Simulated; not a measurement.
# Co3SmB2, a composed functional: a self-consistent calculation at fixed positions

Program: an electronic-structure code (development build), plane waves with its own PAW datasets. The cell is strained, with displaced atoms. It was generated, and needn't be a real material.

## Input

Lengths are in Å, energies in eV and positions fractional. Keys for the starting density, mixing and convergence are left out.

```yaml
crystal:
  lattice:
    - [2.576739, 4.444673, 0.03785]
    - [-2.562577, 4.436496, 0.001222]
    - [0.021858, 0.013462, 3.04373]
  atoms:
    - { symbol: Co, position: [0.467423, 0.533196, 0.50633] }
    - { symbol: Co, position: [0.466012, 0.052611, 0.456131] }
    - { symbol: Co, position: [0.978413, 0.492873, 0.451502] }
    - { symbol: Sm, position: [0.996678, 0.012018, 0.002679] }
    - { symbol: B, position: [0.319459, 0.318029, 0.057464] }
    - { symbol: B, position: [0.664947, 0.653272, 0.004009] }
kpoints:
  mp_grid: { grid: [4, 4, 6], shift: [0.5, 0.0, 0.5] }
magnetization:
  spin_polarized: false
scf:
  occupations: { method: methfessel_paxton, width: 0.0576 }
  lower_state_search: "off"
hamiltonian:
  pseudopotentials: { kind: paw }
  xc:
    exchange: { pbe: { weight: 1.0, kappa: 1.278, mu: 0.2412 } }
    correlation: { pbe: { weight: 1.0, beta: 0.0793 } }
basis:
  ecutwfc: 420
```

## Result

- Free energy: -23992.2881 eV per cell, -3998.7147 eV per atom (its zero depends on the PAW datasets)
- Energy extrapolated to zero smearing: -23992.2882 eV per cell
- Valence electrons: 73
- k-points at the start of the run: 48
- Spin: not polarised

Electrons near each atom are the smooth valence density's integral over a sphere (radii in Å: Co 1.39, Sm 1.40, B 1.15). The spheres may overlap, only waves up to 11 Å⁻¹ are summed, and the values aren't ionic charges.

| Atom | Electrons |
|---|---|
| Co 1 | 17.15 |
| Co 2 | 17.40 |
| Co 3 | 17.33 |
| Sm 4 | 13.89 |
| B 5 | 3.43 |
| B 6 | 2.90 |

Long-wave Fourier components of the smooth valence density, as its integral over the cell times exp(-iG·r), in electrons:

| h k l | d, Å | Re | Im |
|---|---|---|---|
| 1 0 0 | 4.454 | -4.44 | -3.99 |
| 0 1 0 | 4.442 | -5.55 | -3.51 |
| 1 1 0 | 4.440 | -4.91 | -1.95 |
| 0 0 1 | 3.043 | -25.5 | -7.59 |
| 1 -1 0 | 2.570 | -1.58 | -1.90 |
| 2 1 0 | 2.569 | -1.59 | -4.63 |
| 1 2 0 | 2.562 | -1.33 | 9.63 |
| 1 0 1 | 2.533 | 16.9 | 2.60 |
| 1 1 1 | 2.521 | 16.3 | 7.27 |
| 0 1 -1 | 2.520 | 19.4 | 1.04 |
| 0 1 1 | 2.501 | 16.1 | 1.23 |
| 1 1 -1 | 2.500 | 16.1 | -6.93 |
| 1 0 -1 | 2.493 | 17.6 | 4.03 |
| 2 0 0 | 2.227 | 34.2 | 11.5 |

This state isn't known to be the ground state.
